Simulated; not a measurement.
# I4S4O2, r2SCAN: a self-consistent calculation at fixed positions

Program: an electronic-structure code (development build), plane waves with its own PAW datasets. The cell is a known structure type with other elements put in, at an estimated volume, with no exact symmetry. It was generated, and needn't be a real material.

## Input

Lengths are in Å, energies in eV and positions fractional. Keys for the starting density, mixing and convergence are left out.

```yaml
crystal:
  lattice:
    - [-0.06260885, 0.00246754, 5.99231567]
    - [6.84005735, 0.05188544, -0.07167386]
    - [3.49667471, 6.08302797, -3.02952623]
  atoms:
    - { symbol: I, position: [0.845481, 0.290731, 0.713496] }
    - { symbol: I, position: [0.138377, 0.665008, 0.331502] }
    - { symbol: I, position: [0.631976, 0.008522, 0.297276] }
    - { symbol: I, position: [0.347558, 0.984068, 0.7024] }
    - { symbol: S, position: [0.61338, 0.568406, 0.159858] }
    - { symbol: S, position: [0.438868, 0.406627, 0.830388] }
    - { symbol: S, position: [0.923246, 0.765506, 0.805993] }
    - { symbol: S, position: [0.082647, 0.249726, 0.174588] }
    - { symbol: O, position: [0.28, 0.509474, 0.006402] }
    - { symbol: O, position: [0.741478, 0.513172, 0.006004] }
kpoints:
  mp_grid: { grid: [4, 3, 3], shift: [0.0, 0.0, 0.5] }
magnetization:
  spin_polarized: false
scf:
  occupations: { method: fermi_dirac }
  lower_state_search: "off"
hamiltonian:
  pseudopotentials: { kind: paw }
  xc: r2scan
basis:
  ecutwfc: 500
```

## Result

- Free energy: -34859.3658 eV per cell, -3485.9366 eV per atom (its zero depends on the PAW datasets)
- Energy extrapolated to zero smearing: -34859.2258 eV per cell
- Valence electrons: 104
- k-points at the start of the run: 19
- Spin: not polarised

Electrons near each atom are the smooth valence density's integral over a sphere (radii in Å: I 1.40, S 1.32, O 0.95). The spheres may overlap, only waves up to 11 Å⁻¹ are summed, and the values aren't ionic charges.

| Atom | Electrons |
|---|---|
| I 1 | 14.92 |
| I 2 | 14.95 |
| I 3 | 14.91 |
| I 4 | 14.92 |
| S 5 | 5.21 |
| S 6 | 4.85 |
| S 7 | 4.83 |
| S 8 | 4.80 |
| O 9 | 5.39 |
| O 10 | 5.51 |

Long-wave Fourier components of the smooth valence density, as its integral over the cell times exp(-iG·r), in electrons:

| h k l | d, Å | Re | Im |
|---|---|---|---|
| 0 0 1 | 6.058 | 0.57 | 1.45 |
| 0 1 1 | 5.994 | -1.18 | 0.70 |
| 0 1 0 | 5.917 | -0.75 | -0.74 |
| 1 0 0 | 5.373 | -1.43 | 0.85 |
| 1 0 -1 | 5.368 | -3.21 | 2.81 |
| 1 -1 -1 | 4.554 | 3.32 | -0.66 |
| 1 1 0 | 4.460 | -0.33 | 1.04 |
| 1 -1 -2 | 3.656 | 27.2 | 4.89 |
| 1 -1 0 | 3.624 | -27.4 | -0.11 |
| 1 1 1 | 3.610 | 27.9 | 2.73 |
| 1 1 -1 | 3.574 | -24.4 | -9.93 |
| 0 1 2 | 3.501 | -34.0 | 2.39 |
| 0 1 -1 | 3.455 | -29.1 | -5.13 |
| 0 2 1 | 3.419 | -15.2 | -3.69 |

This state isn't known to be the ground state.
